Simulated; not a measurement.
# Si4Cu4Er4, PBE: a self-consistent calculation at fixed positions

Program: an electronic-structure code (development build), plane waves with its own PAW datasets. The cell is strained, with displaced atoms. It was generated, and needn't be a real material.

## Input

Lengths are in Å, energies in eV and positions fractional. Keys for the starting density, mixing and convergence are left out.

```yaml
crystal:
  lattice:
    - [6.107915, 3.682509, -0.111813]
    - [-2.005813, 3.630274, -0.013286]
    - [3.969778, -0.05128, 7.49102]
  atoms:
    - { symbol: Si, position: [0.285122, 0.371527, 0.749549] }
    - { symbol: Si, position: [0.790381, 0.826862, 0.754606] }
    - { symbol: Si, position: [0.217082, 0.149258, 0.234149] }
    - { symbol: Si, position: [0.741116, 0.622214, 0.234407] }
    - { symbol: Cu, position: [0.024431, 0.621068, 0.261319] }
    - { symbol: Cu, position: [0.533048, 0.162644, 0.266854] }
    - { symbol: Cu, position: [0.459652, 0.881975, 0.744394] }
    - { symbol: Cu, position: [0.956615, 0.396985, 0.742089] }
    - { symbol: Er, position: [0.973718, 0.968623, 0.009925] }
    - { symbol: Er, position: [0.485203, 0.53458, 0.009222] }
    - { symbol: Er, position: [0.238912, 0.720881, 0.508669] }
    - { symbol: Er, position: [0.755875, 0.272507, 0.489042] }
  symmetry: { detect: false, time_reversal: true }
kpoints:
  mp_grid: { grid: [3, 5, 3], shift: [0.0, 0.5, 0.0] }
magnetization:
  spin_polarized: true
scf:
  occupations: { method: fermi_dirac, width: 0.0405 }
  lower_state_search: "off"
hamiltonian:
  pseudopotentials: { kind: paw }
  xc: pbe
basis:
  ecutwfc: 420
```

## Result

- Free energy: -77398.4323 eV per cell, -6449.8694 eV per atom (its zero depends on the PAW datasets)
- Energy extrapolated to zero smearing: -77398.3863 eV per cell
- Valence electrons: 180
- k-points at the start of the run: 23
- Spin: collinear
- Total spin moment of the cell: about -0.1 μB

Electrons near each atom are the smooth valence density's integral over a sphere (radii in Å: Si 1.40, Cu 1.40, Er 1.40). The spheres may overlap, only waves up to 11 Å⁻¹ are summed, and the values aren't ionic charges. The spin moments are the program's own, from other spheres that don't overlap.

| Atom | Electrons | Spin moment, μB |
|---|---|---|
| Si 1 | 3.46 | 0.00 |
| Si 2 | 3.71 | 0.00 |
| Si 3 | 3.51 | 0.00 |
| Si 4 | 3.70 | 0.00 |
| Cu 5 | 18.98 | 0.00 |
| Cu 6 | 18.70 | 0.00 |
| Cu 7 | 18.73 | 0.00 |
| Cu 8 | 18.93 | 0.00 |
| Er 9 | 19.97 | -2.64 |
| Er 10 | 19.93 | -2.63 |
| Er 11 | 19.90 | 2.63 |
| Er 12 | 19.91 | 2.63 |

Long-wave Fourier components of the smooth valence density, as its integral over the cell times exp(-iG·r), in electrons:

| h k l | d, Å | Re | Im |
|---|---|---|---|
| 0 0 1 | 7.537 | -3.98 | -2.58 |
| 1 0 0 | 6.519 | 2.58 | 2.78 |
| 1 0 1 | 6.367 | 1.36 | 0.47 |
| 1 0 -1 | 4.167 | -4.47 | 1.64 |
| 1 0 2 | 4.048 | -3.32 | -1.69 |
| 0 1 -1 | 4.002 | 11.8 | 5.84 |
| 0 1 0 | 3.991 | -10.4 | 5.50 |
| 0 0 2 | 3.769 | -5.01 | -1.26 |
| 1 1 0 | 3.643 | 25.1 | 6.51 |
| 2 0 1 | 3.562 | 30.1 | 5.99 |
| 1 -1 1 | 3.525 | 30.0 | -0.85 |
| 1 1 -1 | 3.306 | -45.2 | 6.03 |
| 2 0 0 | 3.260 | 48.2 | 11.9 |
| 1 1 1 | 3.254 | 47.7 | -4.22 |

This state isn't known to be the ground state. An open f shell has many self-consistent states, and a run often ends in a higher one.
